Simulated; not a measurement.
# Sb2Se8Na6, PBE: a self-consistent calculation at fixed positions

Program: an electronic-structure code (development build), plane waves with its own PAW datasets. The cell is strained, with displaced atoms. It was generated, and needn't be a real material.

## Input

Lengths are in Å, energies in eV and positions fractional. Keys for the starting density, mixing and convergence are left out.

```yaml
crystal:
  lattice:
    - [-7.489063, 0.044921, 7.66271]
    - [3.603035, -3.565084, 3.667398]
    - [3.620671, 3.645276, 3.729955]
  atoms:
    - { symbol: Sb, position: [0.994094, 0.028093, 0.993095] }
    - { symbol: Sb, position: [0.492968, 0.529132, 0.544203] }
    - { symbol: Se, position: [0.009283, 0.968967, 0.412611] }
    - { symbol: Se, position: [0.498867, 0.517589, 0.873408] }
    - { symbol: Se, position: [0.324143, 0.699149, 0.296056] }
    - { symbol: Se, position: [0.804442, 0.191165, 0.795142] }
    - { symbol: Se, position: [0.186023, 0.171192, 0.799955] }
    - { symbol: Se, position: [0.709312, 0.685301, 0.349254] }
    - { symbol: Se, position: [0.992974, 0.602927, 0.003139] }
    - { symbol: Se, position: [0.499653, 0.114953, 0.478835] }
    - { symbol: Na, position: [0.264317, 0.816123, 0.705171] }
    - { symbol: Na, position: [0.738223, 0.270318, 0.234864] }
    - { symbol: Na, position: [0.993931, 0.504321, 0.524227] }
    - { symbol: Na, position: [0.495121, 0.008139, 0.000948] }
    - { symbol: Na, position: [0.251937, 0.293265, 0.197878] }
    - { symbol: Na, position: [0.74475, 0.78534, 0.750066] }
kpoints:
  mp_grid: { grid: [2, 3, 3], shift: [0.5, 0.5, 0.0] }
magnetization:
  spin_polarized: false
scf:
  occupations: { method: fermi_dirac }
  lower_state_search: "off"
hamiltonian:
  pseudopotentials: { kind: paw }
  xc: pbe
basis:
  ecutwfc: 420
```

## Result

- Free energy: -65648.4377 eV per cell, -4103.0274 eV per atom (its zero depends on the PAW datasets)
- Energy extrapolated to zero smearing: -65648.4362 eV per cell
- Valence electrons: 212
- k-points at the start of the run: 9
- Spin: not polarised

Electrons near each atom are the smooth valence density's integral over a sphere (radii in Å: Sb 1.40, Se 1.40, Na 1.40). The spheres may overlap, only waves up to 11 Å⁻¹ are summed, and the values aren't ionic charges.

| Atom | Electrons |
|---|---|
| Sb 1 | 13.22 |
| Sb 2 | 13.55 |
| Se 3 | 14.96 |
| Se 4 | 15.49 |
| Se 5 | 15.08 |
| Se 6 | 15.05 |
| Se 7 | 15.11 |
| Se 8 | 14.95 |
| Se 9 | 14.94 |
| Se 10 | 14.93 |
| Na 11 | 8.31 |
| Na 12 | 8.20 |
| Na 13 | 8.28 |
| Na 14 | 8.22 |
| Na 15 | 8.20 |
| Na 16 | 8.28 |

Long-wave Fourier components of the smooth valence density, as the integral over the cell of the density times exp(-iG·r), in electrons:

| h k l | d, Å | Re | Im |
|---|---|---|---|
| 1 0 0 | 10.711 | -1.39 | 1.13 |
| 0 0 1 | 5.957 | -4.61 | 7.82 |
| 0 1 0 | 5.871 | 2.82 | 3.75 |
| 2 0 0 | 5.356 | 23.5 | 6.00 |
| 1 0 1 | 5.251 | 19.6 | -1.41 |
| 0 1 1 | 5.168 | 18.7 | -6.91 |
| 1 1 0 | 5.162 | 21.2 | -7.32 |
| 1 0 -1 | 5.162 | 22.7 | -3.66 |
| 1 -1 0 | 5.134 | 21.2 | -0.47 |
| 1 1 1 | 4.697 | 5.93 | 6.12 |
| 1 -1 -1 | 4.613 | 2.13 | -3.09 |
| 2 0 1 | 4.023 | 3.51 | 5.29 |
| 2 1 0 | 3.969 | -10.0 | -1.41 |
| 2 -1 0 | 3.944 | 3.05 | -7.44 |

This state isn't known to be the ground state.
